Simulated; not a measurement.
# YP, Hartree-Fock: a self-consistent calculation at fixed positions

Program: an electronic-structure code (development build), plane waves with its own PAW datasets. The cell matches entry 1538593 of the Crystallography Open Database, at 1.026 times its volume per atom.

## Input

Lengths are in Å, energies in eV and positions fractional. Keys for the starting density, mixing and convergence are left out.

```yaml
crystal:
  lattice:
    - [0.0, 2.849824, 2.849824]
    - [2.849824, 0.0, 2.849824]
    - [2.849824, 2.849824, 0.0]
  atoms:
    - { symbol: "Y", position: [0.5, 0.5, 0.5] }
    - { symbol: P, position: [0.0, 0.0, 0.0] }
kpoints:
  mp_grid: { grid: [3, 3, 3], shift: [0, 0, 0] }
magnetization:
  spin_polarized: false
scf:
  occupations: { method: fermi_dirac }
hamiltonian:
  pseudopotentials: { kind: paw }
  xc: hf
basis:
  ecutwfc: 420
```

## Result

The hybrid ran on the mesh above. Its free energy and density were then corrected to a 6×6×6 mesh, by adding the change that a PBE run showed between the two meshes.

- Free energy: -4551.2781 eV per cell, -2275.6391 eV per atom (its zero depends on the PAW datasets)
- Valence electrons: 16
- k-points at the start of the run: 4
- Spin: not polarised

Electrons near each atom are the smooth valence density's integral over a sphere (radii in Å: Y 1.40, P 1.39). The spheres may overlap, only waves up to 11 Å⁻¹ are summed, and the values aren't ionic charges.

| Atom | Electrons |
|---|---|
| Y 1 | 8.64 |
| P 2 | 4.85 |

Long-wave Fourier components of the smooth valence density, as the integral over the cell of the density times exp(-iG·r), in electrons:

| h k l | d, Å | Re | Im |
|---|---|---|---|
| 0 0 1 | 3.291 | -3.33 | 0.00 |
| 0 1 0 | 3.291 | -3.33 | 0.00 |
| 1 0 0 | 3.291 | -3.33 | 0.00 |
| 1 1 1 | 3.291 | -3.33 | 0.00 |
| 0 1 1 | 2.850 | 6.56 | 0.00 |
| 1 0 1 | 2.850 | 6.56 | 0.00 |
| 1 1 0 | 2.850 | 6.56 | 0.00 |
| 0 1 -1 | 2.015 | 3.12 | 0.00 |
| 1 0 -1 | 2.015 | 3.12 | 0.00 |
| 1 1 2 | 2.015 | 3.12 | 0.00 |
| 1 2 1 | 2.015 | 3.12 | 0.00 |
| 1 -1 0 | 2.015 | 3.12 | 0.00 |
| 2 1 1 | 2.015 | 3.12 | 0.00 |
| 0 1 2 | 1.718 | -2.15 | 0.00 |

This state isn't known to be the ground state.
